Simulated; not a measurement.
# MnO3Sr, r2SCAN: a self-consistent calculation at fixed positions

Program: an electronic-structure code (development build), plane waves with its own PAW datasets. The cell is a known structure type with other elements put in, at an estimated volume. It was generated, and needn't be a real material.

## Input

Lengths are in Å, energies in eV and positions fractional. Keys for the starting density, mixing and convergence are left out.

```yaml
crystal:
  lattice:
    - [3.71720528, 0.0, 0.0]
    - [0.0, 3.71720528, 0.0]
    - [0.0, 0.0, 3.71720528]
  atoms:
    - { symbol: Mn, position: [0.0, 0.0, 0.0], spin: 4.5 }
    - { symbol: O, position: [0.5, 0.0, 0.0] }
    - { symbol: O, position: [0.0, 0.5, 0.0] }
    - { symbol: O, position: [0.0, 0.0, 0.5] }
    - { symbol: Sr, position: [0.5, 0.5, 0.5] }
kpoints:
  mp_grid: { grid: [5, 5, 5], shift: [0.5, 0.5, 0.5] }
magnetization:
  spin_polarized: true
scf:
  occupations: { method: fermi_dirac }
hamiltonian:
  pseudopotentials: { kind: paw }
  xc: r2scan
basis:
  ecutwfc: 500
```

## Result

- Free energy: -9169.8002 eV per cell, -1833.9600 eV per atom (its zero depends on the PAW datasets)
- Energy extrapolated to zero smearing: -9169.7996 eV per cell
- Valence electrons: 43
- k-points at the start of the run: 10
- Spin: collinear
- Total spin moment of the cell: about 3.0 μB

Electrons near each atom are the smooth valence density's integral over a sphere (radii in Å: Mn 1.40, O 0.95, Sr 1.40). The spheres may overlap, only waves up to 11 Å⁻¹ are summed, and the values aren't ionic charges. The spin moments are the program's own, from other spheres that don't overlap.

| Atom | Electrons | Spin moment, μB |
|---|---|---|
| Mn 1 | 16.28 | 2.37 |
| O 2 | 5.82 | 0.08 |
| O 3 | 5.82 | 0.08 |
| O 4 | 5.82 | 0.08 |
| Sr 5 | 8.18 | 0.01 |

Long-wave Fourier components of the smooth valence density, as its integral over the cell times exp(-iG·r), in electrons:

| h k l | d, Å | Re | Im |
|---|---|---|---|
| 0 0 1 | 3.717 | 10.5 | 0.00 |
| 0 1 0 | 3.717 | 10.5 | 0.00 |
| 1 0 0 | 3.717 | 10.5 | 0.00 |
| 0 1 1 | 2.628 | 9.09 | 0.00 |
| 0 1 -1 | 2.628 | 9.09 | 0.00 |
| 1 0 1 | 2.628 | 9.09 | 0.00 |
| 1 0 -1 | 2.628 | 9.09 | 0.00 |
| 1 1 0 | 2.628 | 9.09 | 0.00 |
| 1 -1 0 | 2.628 | 9.09 | 0.00 |
| 1 1 1 | 2.146 | -4.84 | 0.00 |
| 1 1 -1 | 2.146 | -4.84 | 0.00 |
| 1 -1 1 | 2.146 | -4.84 | 0.00 |
| 1 -1 -1 | 2.146 | -4.84 | 0.00 |
| 0 0 2 | 1.859 | 16.9 | 0.00 |

This state isn't known to be the ground state.
